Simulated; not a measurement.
# Ru2Hg4Ti2ZnAgF3, r2SCAN: a self-consistent calculation at fixed positions

Program: an electronic-structure code (development build), plane waves with its own PAW datasets. The cell is a stack of two films. It was generated, and needn't be a real material.

## Input

Lengths are in Å, energies in eV and positions fractional. Keys for the starting density, mixing and convergence are left out.

```yaml
crystal:
  lattice:
    - [3.910485, -0.039559, 0.053108]
    - [0.039122, -3.99292, -0.049854]
    - [0.168371, 0.159822, 12.165792]
  atoms:
    - { symbol: Ru, position: [0.795641, 0.889122, 0.231432] }
    - { symbol: Ru, position: [0.687797, 0.881901, 0.582249] }
    - { symbol: Hg, position: [0.781519, 0.328054, 0.074511] }
    - { symbol: Hg, position: [0.778883, 0.425989, 0.390261] }
    - { symbol: Hg, position: [0.258815, 0.379307, 0.25485] }
    - { symbol: Hg, position: [0.255753, 0.359268, 0.58216] }
    - { symbol: Ti, position: [0.241411, 0.86114, 0.08321] }
    - { symbol: Ti, position: [0.168746, 0.877071, 0.409273] }
    - { symbol: Zn, position: [0.056578, 0.929761, 0.765439] }
    - { symbol: Ag, position: [0.473494, 0.463743, 0.921359] }
    - { symbol: F, position: [0.983047, 0.015859, 0.91548] }
    - { symbol: F, position: [0.042981, 0.501625, 0.753058] }
    - { symbol: F, position: [0.448066, 0.969515, 0.758854] }
kpoints:
  mp_grid: { grid: [5, 5, 2], shift: [0.5, 0.5, 0.0] }
magnetization:
  spin_polarized: false
scf:
  occupations: { method: fermi_dirac }
  lower_state_search: "off"
hamiltonian:
  pseudopotentials: { kind: paw }
  xc: r2scan
basis:
  ecutwfc: 500
```

## Result

- Free energy: -85452.3462 eV per cell, -6573.2574 eV per atom (its zero depends on the PAW datasets)
- Energy extrapolated to zero smearing: -85452.2400 eV per cell
- Valence electrons: 188
- k-points at the start of the run: 26
- Spin: not polarised

Electrons near each atom are the smooth valence density's integral over a sphere (radii in Å: Ru 1.40, Hg 1.40, Ti 1.40, Zn 1.40, Ag 1.40, F 0.96). The spheres may overlap, only waves up to 11 Å⁻¹ are summed, and the values aren't ionic charges.

| Atom | Electrons |
|---|---|
| Ru 1 | 15.39 |
| Ru 2 | 15.07 |
| Hg 3 | 19.11 |
| Hg 4 | 19.14 |
| Hg 5 | 19.14 |
| Hg 6 | 18.84 |
| Ti 7 | 10.97 |
| Ti 8 | 11.10 |
| Zn 9 | 13.82 |
| Ag 10 | 18.21 |
| F 11 | 6.77 |
| F 12 | 6.84 |
| F 13 | 6.96 |

Long-wave Fourier components of the smooth valence density, as its integral over the cell times exp(-iG·r), in electrons:

| h k l | d, Å | Re | Im |
|---|---|---|---|
| 0 0 1 | 12.159 | -2.62 | -12.9 |
| 0 0 2 | 6.080 | -2.73 | -2.85 |
| 0 0 3 | 4.053 | 4.66 | 7.44 |
| 0 1 0 | 3.991 | -11.2 | -12.2 |
| 1 0 0 | 3.909 | 8.43 | -3.10 |
| 0 1 -1 | 3.822 | 7.01 | -16.1 |
| 0 1 1 | 3.763 | -8.54 | 6.89 |
| 1 0 1 | 3.752 | 8.53 | -1.39 |
| 1 0 -1 | 3.692 | -17.9 | 8.93 |
| 0 1 -2 | 3.377 | -10.1 | 3.17 |
| 1 0 2 | 3.330 | -14.4 | 12.5 |
| 0 1 2 | 3.297 | -13.9 | -20.5 |
| 1 0 -2 | 3.247 | -12.6 | 9.13 |
| 0 0 4 | 3.040 | -2.42 | -13.5 |

This state isn't known to be the ground state.
